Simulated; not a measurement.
# BiPd3, a composed functional: a self-consistent calculation at fixed positions

Program: an electronic-structure code (development build), plane waves with its own PAW datasets. The cell is a known structure type with other elements put in, at an estimated volume. It was generated, and needn't be a real material.

## Input

Lengths are in Å, energies in eV and positions fractional. Keys for the starting density, mixing and convergence are left out.

```yaml
crystal:
  lattice:
    - [0.0, 4.19370416, 0.0]
    - [4.19370416, 0.0, 0.0]
    - [2.09685158, 2.09685158, -3.79163025]
  atoms:
    - { symbol: Bi, position: [0.0, 0.0, 0.0] }
    - { symbol: Pd, position: [0.75, 0.25, 0.5] }
    - { symbol: Pd, position: [0.25, 0.75, 0.5] }
    - { symbol: Pd, position: [0.5, 0.5, 0.0] }
kpoints:
  mp_grid: { grid: [5, 5, 5], shift: [0.0, 0.0, 0.5] }
magnetization:
  spin_polarized: false
scf:
  occupations: { method: fermi_dirac, width: 0.0118 }
  lower_state_search: "off"
hamiltonian:
  pseudopotentials: { kind: paw }
  xc: { exchange: { rpbe: 0.45, pbe: 0.55 }, correlation: pbe }
basis:
  ecutwfc: 420
```

## Result

- Free energy: -33333.2615 eV per cell, -8333.3154 eV per atom (its zero depends on the PAW datasets)
- Energy extrapolated to zero smearing: -33333.2607 eV per cell
- Valence electrons: 69
- k-points at the start of the run: 18
- Spin: not polarised

Electrons near each atom are the smooth valence density's integral over a sphere (radii in Å: Bi 1.40, Pd 1.40). The spheres may overlap, only waves up to 11 Å⁻¹ are summed, and the values aren't ionic charges.

| Atom | Electrons |
|---|---|
| Bi 1 | 12.96 |
| Pd 2 | 17.38 |
| Pd 3 | 17.38 |
| Pd 4 | 17.37 |

Long-wave Fourier components of the smooth valence density, as its integral over the cell times exp(-iG·r), in electrons:

| h k l | d, Å | Re | Im |
|---|---|---|---|
| 0 0 1 | 3.792 | -3.87 | 0.00 |
| 0 1 0 | 3.670 | -3.90 | 0.00 |
| 1 0 0 | 3.670 | -3.90 | 0.00 |
| 0 1 1 | 3.670 | -3.90 | 0.00 |
| 1 0 1 | 3.670 | -3.90 | 0.00 |
| 1 1 1 | 2.965 | -3.77 | 0.00 |
| 1 -1 0 | 2.965 | -3.77 | 0.00 |
| 1 1 0 | 2.336 | 33.1 | 0.00 |
| 1 1 2 | 2.336 | 33.1 | 0.00 |
| 1 -1 1 | 2.336 | 33.1 | 0.00 |
| 1 -1 -1 | 2.336 | 33.1 | 0.00 |
| 0 1 -1 | 2.165 | -3.27 | 0.00 |
| 1 0 -1 | 2.165 | -3.27 | 0.00 |
| 0 1 2 | 2.165 | -3.27 | 0.00 |

This state isn't known to be the ground state.
